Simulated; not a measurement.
# NdRh2Ge2, a composed functional: a self-consistent calculation at fixed positions

Program: an electronic-structure code (development build), plane waves with its own PAW datasets. The cell matches entry 1526433 of the Crystallography Open Database, at 0.999 times its volume per atom.

## Input

Lengths are in Å, energies in eV and positions fractional. Keys for the starting density, mixing and convergence are left out.

```yaml
crystal:
  lattice:
    - [0.0, 4.150906, 0.0]
    - [4.150906, 0.0, 0.0]
    - [2.075453, 2.075453, -5.178887]
  atoms:
    - { symbol: Nd, position: [0.0, 0.0, 0.0] }
    - { symbol: Rh, position: [0.75, 0.25, 0.5] }
    - { symbol: Rh, position: [0.25, 0.75, 0.5] }
    - { symbol: Ge, position: [0.3755, 0.3755, 0.249] }
    - { symbol: Ge, position: [0.6245, 0.6245, 0.751] }
kpoints:
  mp_grid: { grid: [5, 5, 4], shift: [0.0, 0.0, 0.5] }
magnetization:
  spin_polarized: false
scf:
  occupations: { method: fermi_dirac }
  lower_state_search: standard
hamiltonian:
  pseudopotentials: { kind: paw }
  xc: { exchange: r2scan, correlation: pbe }
basis:
  ecutwfc: 500
```

## Result

- Free energy: -28780.3015 eV per cell, -5756.0603 eV per atom (its zero depends on the PAW datasets)
- Energy extrapolated to zero smearing: -28780.1227 eV per cell
- Valence electrons: 76
- k-points at the start of the run: 50 (the crystal's symmetry wasn't imposed)
- Spin: not polarised

Electrons near each atom are the smooth valence density's integral over a sphere (radii in Å: Nd 1.40, Rh 1.40, Ge 1.40). The spheres may overlap, only waves up to 11 Å⁻¹ are summed, and the values aren't ionic charges.

| Atom | Electrons |
|---|---|
| Nd 1 | 11.56 |
| Rh 2 | 16.53 |
| Rh 3 | 16.53 |
| Ge 4 | 13.45 |
| Ge 5 | 13.45 |

Long-wave Fourier components of the smooth valence density, as its integral over the cell times exp(-iG·r), in electrons:

| h k l | d, Å | Re | Im |
|---|---|---|---|
| 0 0 1 | 5.179 | -18.3 | 0.00 |
| 0 1 0 | 3.853 | -7.06 | 0.00 |
| 0 1 1 | 3.853 | -7.06 | 0.00 |
| 1 0 0 | 3.853 | -7.05 | 0.00 |
| 1 0 1 | 3.853 | -7.05 | 0.00 |
| 1 1 1 | 2.935 | 4.30 | 0.00 |
| 1 -1 0 | 2.935 | 4.30 | 0.00 |
| 0 1 2 | 2.654 | 18.1 | 0.00 |
| 0 1 -1 | 2.654 | 18.1 | 0.00 |
| 1 0 2 | 2.654 | 18.1 | 0.00 |
| 1 0 -1 | 2.654 | 18.1 | 0.00 |
| 0 0 2 | 2.589 | 6.03 | 0.00 |
| 1 1 0 | 2.554 | 23.6 | 0.00 |
| 1 1 2 | 2.554 | 23.6 | 0.00 |

This state isn't known to be the ground state.
